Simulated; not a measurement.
# NaBa2ReO6, PBE0: a self-consistent calculation at fixed positions

Program: an electronic-structure code (development build), plane waves with its own PAW datasets. The cell is strained, with displaced atoms. It was generated, and needn't be a real material.

## Input

Lengths are in Å, energies in eV and positions fractional. Keys for the starting density, mixing and convergence are left out.

```yaml
crystal:
  lattice:
    - [-0.011857, 4.37289, 4.099265]
    - [3.999453, 0.141922, 3.945485]
    - [4.111243, 4.330901, 0.030132]
  atoms:
    - { symbol: Na, position: [0.499054, 0.544804, 0.445011] }
    - { symbol: Ba, position: [0.23066, 0.226835, 0.278372] }
    - { symbol: Ba, position: [0.755504, 0.716198, 0.72659] }
    - { symbol: Re, position: [0.013772, 0.98387, 0.02837] }
    - { symbol: O, position: [0.75704, 0.190121, 0.255798] }
    - { symbol: O, position: [0.213907, 0.794268, 0.213364] }
    - { symbol: O, position: [0.170397, 0.793772, 0.795373] }
    - { symbol: O, position: [0.796431, 0.206789, 0.773289] }
    - { symbol: O, position: [0.245384, 0.185474, 0.778134] }
    - { symbol: O, position: [0.800799, 0.736212, 0.202966] }
kpoints:
  mp_grid: { grid: [2, 2, 2], shift: [0, 0, 0] }
magnetization:
  spin_polarized: false
scf:
  occupations: { method: fermi_dirac }
hamiltonian:
  pseudopotentials: { kind: paw }
  xc: pbe0
basis:
  ecutwfc: 420
```

## Result

The hybrid ran on the mesh above. Its free energy and density were then corrected to a 4×4×4 mesh, by adding the change that a PBE run showed between the two meshes.

- Free energy: -27668.5013 eV per cell, -2766.8501 eV per atom (its zero depends on the PAW datasets)
- Valence electrons: 80
- k-points at the start of the run: 8
- Spin: not polarised

Electrons near each atom are the smooth valence density's integral over a sphere (radii in Å: Na 1.40, Ba 1.40, Re 1.40, O 0.95). The spheres may overlap, only waves up to 11 Å⁻¹ are summed, and the values aren't ionic charges.

| Atom | Electrons |
|---|---|
| Na 1 | 8.68 |
| Ba 2 | 7.37 |
| Ba 3 | 7.38 |
| Re 4 | 16.35 |
| O 5 | 5.85 |
| O 6 | 6.03 |
| O 7 | 5.88 |
| O 8 | 5.73 |
| O 9 | 5.87 |
| O 10 | 5.81 |

Long-wave Fourier components of the smooth valence density, as its integral over the cell times exp(-iG·r), in electrons:

| h k l | d, Å | Re | Im |
|---|---|---|---|
| 1 0 0 | 4.829 | 12.0 | -0.42 |
| 1 1 1 | 4.801 | 9.54 | -1.34 |
| 0 0 1 | 4.763 | 7.59 | -4.35 |
| 0 1 0 | 4.591 | 11.1 | 3.62 |
| 1 0 1 | 4.277 | 17.5 | -0.75 |
| 0 1 1 | 4.059 | 18.3 | 2.61 |
| 1 1 0 | 4.003 | 17.6 | -2.66 |
| 2 1 1 | 2.990 | 12.3 | 3.39 |
| 1 1 2 | 2.982 | 11.5 | 3.25 |
| 1 -1 0 | 2.908 | 13.5 | -4.96 |
| 1 0 -1 | 2.896 | 13.3 | -3.26 |
| 0 1 -1 | 2.859 | 11.1 | 0.08 |
| 1 2 1 | 2.806 | 12.6 | -4.22 |
| 2 1 2 | 2.594 | -4.86 | -5.65 |

This state isn't known to be the ground state.
